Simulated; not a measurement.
# S8Tl4Au2P2, r2SCAN: a self-consistent calculation at fixed positions

Program: an electronic-structure code (development build), plane waves with its own PAW datasets. The cell is a known structure type with other elements put in, at an estimated volume, with no exact symmetry. It was generated, and needn't be a real material.

## Input

Lengths are in Å, energies in eV and positions fractional. Keys for the starting density, mixing and convergence are left out.

```yaml
crystal:
  lattice:
    - [6.4265366, -0.00582261, 0.00304656]
    - [-0.00601127, 6.64416423, -0.0114296]
    - [-0.60823957, -0.01516494, 9.16541097]
  atoms:
    - { symbol: S, position: [0.930905, 0.493686, 0.232281] }
    - { symbol: S, position: [0.155194, 0.022005, 0.771698] }
    - { symbol: S, position: [0.102883, 0.459371, 0.776752] }
    - { symbol: S, position: [0.859744, 0.036395, 0.237192] }
    - { symbol: Tl, position: [0.445659, 0.254527, 0.155912] }
    - { symbol: Tl, position: [0.554476, 0.74993, 0.81413] }
    - { symbol: S, position: [0.297791, 0.249835, 0.496759] }
    - { symbol: S, position: [0.716759, 0.754101, 0.49107] }
    - { symbol: Au, position: [0.024159, 0.485533, 0.034663] }
    - { symbol: Au, position: [0.96967, 0.007752, 0.020371] }
    - { symbol: P, position: [0.277194, 0.271336, 0.72548] }
    - { symbol: P, position: [0.736952, 0.718418, 0.277428] }
    - { symbol: Tl, position: [0.809913, 0.223175, 0.534121] }
    - { symbol: Tl, position: [0.195122, 0.740624, 0.466017] }
    - { symbol: S, position: [0.568208, 0.267438, 0.855644] }
    - { symbol: S, position: [0.445693, 0.727757, 0.144958] }
kpoints:
  mp_grid: { grid: [3, 3, 2], shift: [0.0, 0.5, 0.0] }
magnetization:
  spin_polarized: false
scf:
  occupations: { method: fermi_dirac, width: 0.0111 }
  lower_state_search: "off"
hamiltonian:
  pseudopotentials: { kind: paw }
  xc: r2scan
basis:
  ecutwfc: 500
```

## Result

- Free energy: -80928.6582 eV per cell, -5058.0411 eV per atom (its zero depends on the PAW datasets)
- Energy extrapolated to zero smearing: -80928.6582 eV per cell
- Valence electrons: 148
- k-points at the start of the run: 10
- Spin: not polarised

Electrons near each atom are the smooth valence density's integral over a sphere (radii in Å: S 1.32, Tl 1.40, Au 1.40, P 1.39). The spheres may overlap, only waves up to 11 Å⁻¹ are summed, and the values aren't ionic charges.

| Atom | Electrons |
|---|---|
| S 1 | 6.22 |
| S 2 | 5.65 |
| S 3 | 5.88 |
| S 4 | 5.52 |
| Tl 5 | 11.17 |
| Tl 6 | 11.13 |
| S 7 | 5.34 |
| S 8 | 5.48 |
| Au 9 | 18.25 |
| Au 10 | 17.91 |
| P 11 | 6.22 |
| P 12 | 5.34 |
| Tl 13 | 11.17 |
| Tl 14 | 11.16 |
| S 15 | 5.34 |
| S 16 | 5.29 |

Long-wave Fourier components of the smooth valence density, as the integral over the cell of the density times exp(-iG·r), in electrons:

| h k l | d, Å | Re | Im |
|---|---|---|---|
| 0 0 1 | 9.166 | 20.3 | -5.56 |
| 0 1 0 | 6.644 | -1.37 | -5.72 |
| 1 0 0 | 6.413 | 21.9 | -0.17 |
| 1 0 -1 | 5.425 | 7.70 | 7.08 |
| 0 1 -1 | 5.388 | -2.62 | -7.17 |
| 0 1 1 | 5.371 | -1.03 | -1.82 |
| 1 0 1 | 5.099 | 19.1 | -7.20 |
| 1 -1 0 | 4.619 | -0.34 | 11.3 |
| 1 1 0 | 4.609 | -0.32 | 3.83 |
| 0 0 2 | 4.583 | 20.1 | -10.6 |
| 1 1 -1 | 4.203 | -21.4 | 2.08 |
| 1 -1 -1 | 4.201 | 16.9 | 1.06 |
| 1 -1 1 | 4.052 | 1.86 | 6.86 |
| 1 1 1 | 4.038 | 3.09 | 1.90 |

This state isn't known to be the ground state.
